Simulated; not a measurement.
# HGeSrGa, a composed functional: a self-consistent calculation at fixed positions

Program: an electronic-structure code (development build), plane waves with its own PAW datasets. The cell matches entry 4124021 of the Crystallography Open Database, at 1.022 times its volume per atom.

## Input

Lengths are in Å, energies in eV and positions fractional. Keys for the starting density, mixing and convergence are left out.

```yaml
crystal:
  lattice:
    - [2.140853, 3.708064, 0.0]
    - [-2.140853, 3.708064, 0.0]
    - [0.0, 0.0, 5.057916]
  atoms:
    - { symbol: H, position: [0.6667, 0.6666, 0.9067] }
    - { symbol: Ge, position: [0.3333, 0.3334, 0.4352] }
    - { symbol: Sr, position: [0.0, 0.0, 0.0] }
    - { symbol: Ga, position: [0.6667, 0.6666, 0.5567] }
kpoints:
  mp_grid: { grid: [5, 5, 4], shift: [0.0, 0.0, 0.5] }
magnetization:
  spin_polarized: false
scf:
  occupations: { method: gaussian, width: 0.1893 }
  lower_state_search: "off"
hamiltonian:
  pseudopotentials: { kind: paw }
  xc: { exchange: r2scan, correlation: pbe }
basis:
  ecutwfc: 500
```

## Result

- Free energy: -11665.1907 eV per cell, -2916.2977 eV per atom (its zero depends on the PAW datasets)
- Energy extrapolated to zero smearing: -11665.1907 eV per cell
- Valence electrons: 38
- k-points at the start of the run: 30
- Spin: not polarised

Electrons near each atom are the smooth valence density's integral over a sphere (radii in Å: H 0.66, Ge 1.40, Sr 1.40, Ga 1.40). The spheres may overlap, only waves up to 11 Å⁻¹ are summed, and the values aren't ionic charges.

| Atom | Electrons |
|---|---|
| H 1 | 0.68 |
| Ge 2 | 13.09 |
| Sr 3 | 8.03 |
| Ga 4 | 12.18 |

Long-wave Fourier components of the smooth valence density, as its integral over the cell times exp(-iG·r), in electrons:

| h k l | d, Å | Re | Im |
|---|---|---|---|
| 0 0 1 | 5.058 | -13.7 | -0.42 |
| 0 1 0 | 3.708 | -5.24 | -0.03 |
| 1 0 0 | 3.708 | -5.22 | -0.03 |
| 1 1 0 | 3.708 | -5.22 | 0.03 |
| 0 1 1 | 2.990 | 6.52 | 1.02 |
| 0 1 -1 | 2.990 | 19.4 | 0.71 |
| 1 0 1 | 2.990 | 6.51 | 1.02 |
| 1 0 -1 | 2.990 | 19.4 | 0.72 |
| 1 1 1 | 2.990 | 19.4 | -0.72 |
| 1 1 -1 | 2.990 | 6.51 | -1.02 |
| 0 0 2 | 2.529 | 16.0 | 1.48 |
| 1 -1 0 | 2.141 | 18.1 | 0.00 |
| 1 2 0 | 2.141 | 18.1 | 0.00 |
| 2 1 0 | 2.141 | 18.1 | 0.00 |

This state isn't known to be the ground state.
